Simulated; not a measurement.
# Sn8, PBE with spin-orbit coupling: a self-consistent calculation at fixed positions

Program: an electronic-structure code (development build), plane waves with its own PAW datasets. The cell matches entry 2310342 of the Crystallography Open Database, at 0.967 times its volume per atom.

## Input

Lengths are in Å, energies in eV and positions fractional. Keys for the starting density, mixing and convergence are left out.

```yaml
crystal:
  lattice:
    - [6.65402833, 2.43223027, 0.0]
    - [6.65402833, -2.43223027, 0.0]
    - [4.57433303, 0.0, -12.91752551]
  atoms:
    - { symbol: Sn, position: [0.0, 0.0, 0.75] }
    - { symbol: Sn, position: [0.0, 0.0, 0.25] }
    - { symbol: Sn, position: [0.5, 0.5, 0.0] }
    - { symbol: Sn, position: [0.5, 0.5, 0.5] }
    - { symbol: Sn, position: [0.222, 0.262, 0.879] }
    - { symbol: Sn, position: [0.738, 0.778, 0.621] }
    - { symbol: Sn, position: [0.778, 0.738, 0.121] }
    - { symbol: Sn, position: [0.262, 0.222, 0.379] }
kpoints:
  mp_grid: { grid: [4, 4, 2], shift: [0.0, 0.0, 0.0] }
magnetization:
  noncollinear: true
  spin_orbit: true
scf:
  occupations: { method: fermi_dirac }
hamiltonian:
  pseudopotentials: { kind: paw_fr }
  xc: pbe
basis:
  ecutwfc: 420
```

## Result

- Free energy: -48202.9682 eV per cell, -6025.3710 eV per atom (its zero depends on the PAW datasets)
- Energy extrapolated to zero smearing: -48202.8270 eV per cell
- Valence electrons: 112
- k-points at the start of the run: 14
- Spin: spinor wavefunctions, with every site's spin moment under 0.01 μB

Electrons near each atom are the smooth valence density's integral over a sphere (radii in Å: Sn 1.40). The spheres may overlap, only waves up to 11 Å⁻¹ are summed, and the values aren't ionic charges.

| Atom | Electrons |
|---|---|
| Sn 1 | 11.90 |
| Sn 2 | 11.90 |
| Sn 3 | 11.91 |
| Sn 4 | 11.91 |
| Sn 5 | 11.90 |
| Sn 6 | 11.90 |
| Sn 7 | 11.90 |
| Sn 8 | 11.90 |

Long-wave Fourier components of the smooth valence density, as its integral over the cell times exp(-iG·r), in electrons:

| h k l | d, Å | Re | Im |
|---|---|---|---|
| 0 0 2 | 6.459 | 2.45 | 0.00 |
| 1 1 0 | 6.272 | 0.24 | 0.00 |
| 1 1 2 | 5.512 | 2.34 | 0.00 |
| 0 1 0 | 4.535 | 2.09 | 0.00 |
| 1 0 0 | 4.535 | 2.09 | 0.00 |
| 0 1 1 | 4.450 | -3.63 | 0.00 |
| 1 0 1 | 4.450 | 3.63 | 0.00 |
| 0 1 -1 | 4.127 | -3.84 | 0.00 |
| 1 0 -1 | 4.127 | 3.84 | 0.00 |
| 0 1 2 | 3.942 | -0.31 | 0.00 |
| 1 0 2 | 3.942 | -0.31 | 0.00 |
| 1 1 -2 | 3.896 | -5.86 | 0.00 |
| 0 1 -2 | 3.517 | -72.3 | 0.00 |
| 1 0 -2 | 3.517 | -72.3 | 0.00 |

This state isn't known to be the ground state.
